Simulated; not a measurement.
# Co4C4O12, PBE +U: a self-consistent calculation at fixed positions

Program: an electronic-structure code (development build), plane waves with its own PAW datasets. The cell matches entry 9007713 of the Crystallography Open Database, at 1.006 times its volume per atom.

## Input

Lengths are in Å, energies in eV and positions fractional. Keys for the starting density, mixing and convergence are left out.

```yaml
crystal:
  lattice:
    - [0.0, 2.69700121, 9.99572878]
    - [4.67132834, 0.0, 0.0]
    - [0.0, -2.69699118, 4.99786439]
  atoms:
    - { symbol: Co, position: [0.0, 0.0, 0.0], spin: 3.0 }
    - { symbol: Co, position: [0.5, 0.5, 0.0], spin: 3.0 }
    - { symbol: Co, position: [0.0, 0.5, 0.5], spin: -3.0 }
    - { symbol: Co, position: [0.5, 0.0, 0.5], spin: -3.0 }
    - { symbol: C, position: [0.25, 0.0, 0.25] }
    - { symbol: C, position: [0.75, 0.5, 0.25] }
    - { symbol: C, position: [0.25, 0.5, 0.75] }
    - { symbol: C, position: [0.75, 0.0, 0.75] }
    - { symbol: O, position: [0.1117, 0.8617, 0.5266] }
    - { symbol: O, position: [0.6117, 0.3617, 0.5266] }
    - { symbol: O, position: [0.25, 0.2766, 0.25] }
    - { symbol: O, position: [0.75, 0.7766, 0.25] }
    - { symbol: O, position: [0.3883, 0.8617, 0.9734] }
    - { symbol: O, position: [0.8883, 0.3617, 0.9734] }
    - { symbol: O, position: [0.3883, 0.6383, 0.4734] }
    - { symbol: O, position: [0.8883, 0.1383, 0.4734] }
    - { symbol: O, position: [0.25, 0.2234, 0.75] }
    - { symbol: O, position: [0.75, 0.7234, 0.75] }
    - { symbol: O, position: [0.1117, 0.6383, 0.0266] }
    - { symbol: O, position: [0.6117, 0.1383, 0.0266] }
kpoints:
  mp_grid: { grid: [3, 4, 5], shift: [0.0, 0.5, 0.0] }
magnetization:
  spin_polarized: true
scf:
  occupations: { method: fermi_dirac }
hamiltonian:
  pseudopotentials: { kind: paw }
  xc: pbe
  hubbard:
    projectors: all-electron-ortho-atomic
    sites: [{ species: Co, l: d, u: 6.32, j: 0.89 }]
basis:
  ecutwfc: 420
```

## Result

- Free energy: -28307.8449 eV per cell, -1415.3922 eV per atom (its zero depends on the PAW datasets)
- Energy extrapolated to zero smearing: -28307.8449 eV per cell
- Valence electrons: 156
- k-points at the start of the run: 30
- Spin: collinear
- Total spin moment of the cell: about 0.0 μB

Electrons near each atom are the smooth valence density's integral over a sphere (radii in Å: Co 1.39, C 1.06, O 0.95). The spheres may overlap, only waves up to 11 Å⁻¹ are summed, and the values aren't ionic charges. The spin moments are the program's own, from other spheres that don't overlap.

| Atom | Electrons | Spin moment, μB |
|---|---|---|
| Co 1 | 16.26 | 2.65 |
| Co 2 | 16.26 | 2.65 |
| Co 3 | 16.26 | -2.65 |
| Co 4 | 16.26 | -2.65 |
| C 5 | 5.86 | 0.00 |
| C 6 | 5.86 | 0.00 |
| C 7 | 5.86 | 0.00 |
| C 8 | 5.86 | 0.00 |
| O 9 | 5.99 | 0.00 |
| O 10 | 5.99 | 0.00 |
| O 11 | 5.99 | 0.00 |
| O 12 | 5.99 | 0.00 |
| O 13 | 5.99 | 0.00 |
| O 14 | 5.99 | 0.00 |
| O 15 | 5.99 | 0.00 |
| O 16 | 5.99 | 0.00 |
| O 17 | 5.99 | 0.00 |
| O 18 | 5.99 | 0.00 |
| O 19 | 5.99 | 0.00 |
| O 20 | 5.99 | 0.00 |

Long-wave Fourier components of the smooth valence density, as its integral over the cell times exp(-iG·r), in electrons:

| h k l | d, Å | Re | Im |
|---|---|---|---|
| 2 0 0 | 3.560 | 30.9 | 0.00 |
| 1 1 1 | 3.560 | 30.9 | 0.00 |
| 1 -1 1 | 3.560 | 30.9 | 0.00 |
| 3 1 1 | 2.750 | 65.8 | 0.00 |
| 3 -1 1 | 2.750 | 65.8 | 0.00 |
| 2 0 2 | 2.750 | 65.8 | 0.00 |
| 4 0 2 | 2.499 | -8.26 | 0.00 |
| 1 1 -1 | 2.336 | 29.9 | 0.00 |
| 1 -1 -1 | 2.336 | 29.9 | 0.00 |
| 0 2 0 | 2.336 | 29.9 | 0.00 |
| 3 1 0 | 2.116 | 30.0 | 0.00 |
| 3 -1 0 | 2.116 | -30.0 | 0.00 |
| 1 1 2 | 2.116 | 30.0 | 0.00 |
| 1 -1 2 | 2.116 | -30.0 | 0.00 |

This state isn't known to be the ground state.
